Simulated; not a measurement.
# Ir3B2Ce, PBE +U with spin-orbit coupling: a self-consistent calculation at fixed positions

Program: an electronic-structure code (development build), plane waves with its own PAW datasets. The cell is strained, with displaced atoms. It was generated, and needn't be a real material.

## Input

Lengths are in Å, energies in eV and positions fractional. Keys for the starting density, mixing and convergence are left out.

```yaml
crystal:
  lattice:
    - [2.896162, 4.90869, -0.04259]
    - [-2.718017, 4.805838, -0.037007]
    - [-0.003101, -0.025525, 3.130767]
  atoms:
    - { symbol: Ir, position: [0.492653, 0.509725, 0.47365] }
    - { symbol: Ir, position: [0.478814, 0.025685, 0.552511] }
    - { symbol: Ir, position: [0.001447, 0.511652, 0.541814] }
    - { symbol: B, position: [0.320014, 0.347257, 0.026792] }
    - { symbol: B, position: [0.675975, 0.633144, 0.080814] }
    - { symbol: Ce, position: [0.038979, 0.97977, 0.980297] }
kpoints:
  mp_grid: { grid: [4, 4, 6], shift: [0.0, 0.0, 0.0] }
magnetization:
  noncollinear: true
  spin_orbit: true
scf:
  occupations: { method: fermi_dirac, width: 0.0332 }
hamiltonian:
  pseudopotentials: { kind: paw_fr }
  xc: pbe
  hubbard:
    projectors: all-electron-ortho-atomic
    sites: [{ species: Ir, l: d, u_eff: 3.37 }]
basis:
  ecutwfc: 420
```

## Result

- Free energy: -42789.6065 eV per cell, -7131.6011 eV per atom (its zero depends on the PAW datasets)
- Energy extrapolated to zero smearing: -42789.5941 eV per cell
- Valence electrons: 69
- k-points at the start of the run: 52
- Spin: spinor wavefunctions, with every site's spin moment under 0.01 μB

Electrons near each atom are the smooth valence density's integral over a sphere (radii in Å: Ir 1.40, B 1.15, Ce 1.40). The spheres may overlap, only waves up to 11 Å⁻¹ are summed, and the values aren't ionic charges.

| Atom | Electrons |
|---|---|
| Ir 1 | 16.42 |
| Ir 2 | 16.21 |
| Ir 3 | 16.30 |
| B 4 | 3.16 |
| B 5 | 3.08 |
| Ce 6 | 9.41 |

Eigenvalues of the Hubbard occupation matrices (spin and orbital together):

- Ir 1 5d: 0.70 0.70 0.72 0.72 0.78 0.78 0.85 0.85 0.90 0.90
- Ir 2 5d: 0.70 0.70 0.71 0.71 0.77 0.77 0.86 0.86 0.91 0.91
- Ir 3 5d: 0.70 0.70 0.72 0.72 0.78 0.78 0.85 0.85 0.90 0.90

Long-wave Fourier components of the smooth valence density, as its integral over the cell times exp(-iG·r), in electrons:

| h k l | d, Å | Re | Im |
|---|---|---|---|
| 1 0 0 | 4.937 | -7.72 | -4.63 |
| 1 1 0 | 4.854 | -7.57 | 0.22 |
| 0 1 0 | 4.783 | -8.55 | 0.48 |
| 0 0 1 | 3.130 | -22.6 | 3.97 |
| 2 1 0 | 2.849 | -3.41 | 0.32 |
| 1 -1 0 | 2.806 | -3.03 | -3.95 |
| 1 2 0 | 2.760 | -3.12 | 1.42 |
| 1 0 -1 | 2.655 | 10.1 | -1.14 |
| 1 1 -1 | 2.651 | 11.2 | 4.71 |
| 1 0 1 | 2.632 | 11.5 | 2.28 |
| 0 1 -1 | 2.627 | 10.3 | -2.47 |
| 1 1 1 | 2.611 | 9.84 | -6.87 |
| 0 1 1 | 2.611 | 11.4 | 3.32 |
| 2 0 0 | 2.469 | 25.0 | 1.26 |

A later search on this cell and these settings reached a lower state, so the state above isn't the ground state. An open f shell has many self-consistent states, and a run often ends in a higher one.
